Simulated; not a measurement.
# HfLi2F6, BLYP: a self-consistent calculation at fixed positions

Program: an electronic-structure code (development build), plane waves with its own PAW datasets. The cell is strained, with displaced atoms. It was generated, and needn't be a real material.

## Input

Lengths are in Å, energies in eV and positions fractional. Keys for the starting density, mixing and convergence are left out.

```yaml
crystal:
  lattice:
    - [2.482148, 4.225856, 0.079797]
    - [-2.35697, 4.153584, 0.114075]
    - [-0.032006, 0.10451, 4.632082]
  atoms:
    - { symbol: Hf, position: [0.009079, 0.990483, 0.998657] }
    - { symbol: Li, position: [0.321171, 0.341463, 0.499832] }
    - { symbol: Li, position: [0.682006, 0.656472, 0.515938] }
    - { symbol: F, position: [0.997094, 0.327774, 0.242331] }
    - { symbol: F, position: [0.683191, 0.998338, 0.267388] }
    - { symbol: F, position: [0.339291, 0.676617, 0.258717] }
    - { symbol: F, position: [0.672852, 0.334483, 0.730464] }
    - { symbol: F, position: [0.315686, 0.000812, 0.734145] }
    - { symbol: F, position: [0.987464, 0.680604, 0.737442] }
kpoints:
  mp_grid: { grid: [4, 4, 4], shift: [0.5, 0.5, 0.5] }
magnetization:
  spin_polarized: false
scf:
  occupations: { method: gaussian, width: 0.0208 }
  lower_state_search: "off"
hamiltonian:
  pseudopotentials: { kind: paw }
  xc: blyp
basis:
  ecutwfc: 420
```

## Result

- Free energy: -21034.7302 eV per cell, -2337.1922 eV per atom (its zero depends on the PAW datasets)
- Energy extrapolated to zero smearing: -21034.7302 eV per cell
- Valence electrons: 74
- k-points at the start of the run: 32
- Spin: not polarised

Electrons near each atom are the smooth valence density's integral over a sphere (radii in Å: Hf 1.40, Li 1.40, F 0.96). The spheres may overlap, only waves up to 11 Å⁻¹ are summed, and the values aren't ionic charges.

| Atom | Electrons |
|---|---|
| Hf 1 | 24.66 |
| Li 2 | 3.68 |
| Li 3 | 4.07 |
| F 4 | 6.78 |
| F 5 | 6.79 |
| F 6 | 6.79 |
| F 7 | 6.78 |
| F 8 | 6.81 |
| F 9 | 6.79 |

Long-wave Fourier components of the smooth valence density, as its integral over the cell times exp(-iG·r), in electrons:

| h k l | d, Å | Re | Im |
|---|---|---|---|
| 0 0 1 | 4.628 | 14.0 | 0.35 |
| 1 0 0 | 4.244 | 19.8 | -0.28 |
| 1 1 0 | 4.185 | 19.5 | -1.02 |
| 0 1 0 | 4.134 | 18.9 | 1.57 |
| 1 1 1 | 3.178 | 19.6 | -0.69 |
| 1 0 1 | 3.144 | 20.1 | -0.99 |
| 0 1 1 | 3.139 | 18.9 | 0.72 |
| 1 0 -1 | 3.112 | 20.0 | -1.92 |
| 1 1 -1 | 3.035 | 18.8 | -0.47 |
| 0 1 -1 | 3.030 | 19.1 | 0.77 |
| 2 1 0 | 2.449 | 1.98 | -0.70 |
| 1 -1 0 | 2.418 | 5.21 | -2.09 |
| 1 2 0 | 2.386 | 4.22 | 1.37 |
| 0 0 2 | 2.314 | -9.90 | -1.80 |

This state isn't known to be the ground state.
